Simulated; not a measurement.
# Na2TeC2, PBE: a self-consistent calculation at fixed positions

Program: an electronic-structure code (development build), plane waves with its own PAW datasets. The cell is disordered. It was generated, and needn't be a real material.

## Input

Lengths are in Å, energies in eV and positions fractional. Keys for the starting density, mixing and convergence are left out.

```yaml
crystal:
  lattice:
    - [4.915416, -0.370051, 0.324055]
    - [-0.069126, 5.396523, -0.119082]
    - [-0.425226, -0.014298, 4.264181]
  atoms:
    - { symbol: Na, position: [0.752424, 0.107692, 0.871079] }
    - { symbol: Na, position: [0.107069, 0.810631, 0.382875] }
    - { symbol: Te, position: [0.288566, 0.444168, 0.86813] }
    - { symbol: C, position: [0.59277, 0.719855, 0.222836] }
    - { symbol: C, position: [0.464619, 0.249711, 0.364209] }
kpoints:
  mp_grid: { grid: [4, 4, 4], shift: [0.5, 0.0, 0.0] }
magnetization:
  spin_polarized: false
scf:
  occupations: { method: gaussian, width: 0.2421 }
  lower_state_search: "off"
hamiltonian:
  pseudopotentials: { kind: paw }
  xc: pbe
basis:
  ecutwfc: 420
```

## Result

- Free energy: -10446.6108 eV per cell, -2089.3222 eV per atom (its zero depends on the PAW datasets)
- Energy extrapolated to zero smearing: -10446.5875 eV per cell
- Valence electrons: 42
- k-points at the start of the run: 32
- Spin: not polarised

Electrons near each atom are the smooth valence density's integral over a sphere (radii in Å: Na 1.40, Te 1.40, C 1.06). The spheres may overlap, only waves up to 11 Å⁻¹ are summed, and the values aren't ionic charges.

| Atom | Electrons |
|---|---|
| Na 1 | 8.26 |
| Na 2 | 8.29 |
| Te 3 | 13.98 |
| C 4 | 3.14 |
| C 5 | 3.14 |

Long-wave Fourier components of the smooth valence density, as its integral over the cell times exp(-iG·r), in electrons:

| h k l | d, Å | Re | Im |
|---|---|---|---|
| 0 1 0 | 5.375 | -3.98 | -2.16 |
| 1 0 0 | 4.917 | -2.90 | -8.28 |
| 0 0 1 | 4.281 | 6.18 | 3.71 |
| 1 -1 0 | 3.802 | 2.15 | 7.24 |
| 1 1 0 | 3.476 | 7.67 | 19.3 |
| 0 1 -1 | 3.394 | -15.5 | -3.45 |
| 0 1 1 | 3.305 | 5.87 | -12.5 |
| 1 0 -1 | 3.287 | -4.54 | 3.39 |
| 1 0 1 | 3.174 | -3.98 | 0.47 |
| 1 -1 -1 | 2.855 | 15.4 | 14.5 |
| 1 -1 1 | 2.831 | -11.4 | 15.0 |
| 1 1 -1 | 2.756 | 6.28 | 5.71 |
| 0 2 0 | 2.687 | -0.66 | 2.85 |
| 1 1 1 | 2.644 | -9.68 | 4.75 |

This state isn't known to be the ground state.
